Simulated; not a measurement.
# Cd6Lu2, PBE: a self-consistent calculation at fixed positions

Program: an electronic-structure code (development build), plane waves with its own PAW datasets. The cell is disordered. It was generated, and needn't be a real material.

## Input

Lengths are in Å, energies in eV and positions fractional. Keys for the starting density, mixing and convergence are left out.

```yaml
crystal:
  lattice:
    - [6.806485, -0.737857, 0.007852]
    - [0.186969, 5.7749, -0.371845]
    - [-0.328266, -0.261671, 5.202528]
  atoms:
    - { symbol: Cd, position: [0.017744, 0.131361, 0.843177] }
    - { symbol: Cd, position: [0.330384, 0.56826, 0.136744] }
    - { symbol: Cd, position: [0.7898, 0.101525, 0.279765] }
    - { symbol: Cd, position: [0.608906, 0.742277, 0.549078] }
    - { symbol: Lu, position: [0.53322, 0.253981, 0.729983] }
    - { symbol: Lu, position: [0.879933, 0.592608, 0.112718] }
    - { symbol: Cd, position: [0.18709, 0.723057, 0.634522] }
    - { symbol: Cd, position: [0.33566, 0.061692, 0.190959] }
kpoints:
  mp_grid: { grid: [3, 3, 4], shift: [0.0, 0.0, 0.0] }
magnetization:
  spin_polarized: false
scf:
  occupations: { method: tetrahedron }
  lower_state_search: "off"
hamiltonian:
  pseudopotentials: { kind: paw }
  xc: pbe
basis:
  ecutwfc: 420
```

## Result

- Free energy: -78991.1314 eV per cell, -9873.8914 eV per atom (its zero depends on the PAW datasets)
- Valence electrons: 170
- k-points at the start of the run: 19
- Spin: not polarised

Electrons near each atom are the smooth valence density's integral over a sphere (radii in Å: Cd 1.40, Lu 1.40). The spheres may overlap, only waves up to 11 Å⁻¹ are summed, and the values aren't ionic charges.

| Atom | Electrons |
|---|---|
| Cd 1 | 18.75 |
| Cd 2 | 18.83 |
| Cd 3 | 18.81 |
| Cd 4 | 18.82 |
| Lu 5 | 22.77 |
| Lu 6 | 22.74 |
| Cd 7 | 18.73 |
| Cd 8 | 18.78 |

Long-wave Fourier components of the smooth valence density, as its integral over the cell times exp(-iG·r), in electrons:

| h k l | d, Å | Re | Im |
|---|---|---|---|
| 1 0 0 | 6.812 | -8.34 | -1.02 |
| 0 1 0 | 5.731 | 3.69 | 2.32 |
| 0 0 1 | 5.173 | 9.53 | -6.22 |
| 1 -1 0 | 4.576 | -8.63 | -5.40 |
| 1 0 -1 | 4.256 | 15.3 | -2.97 |
| 1 1 0 | 4.217 | 11.1 | 8.77 |
| 0 1 -1 | 4.094 | -20.6 | -19.0 |
| 1 0 1 | 3.996 | 26.8 | -12.9 |
| 0 1 1 | 3.628 | -0.44 | -14.7 |
| 1 -1 1 | 3.520 | 12.9 | -4.84 |
| 1 1 -1 | 3.498 | -3.33 | -25.2 |
| 2 0 0 | 3.406 | -2.67 | 15.0 |
| 1 -1 -1 | 3.341 | -3.89 | -19.7 |
| 1 1 1 | 3.079 | -12.2 | 15.3 |

This state isn't known to be the ground state.
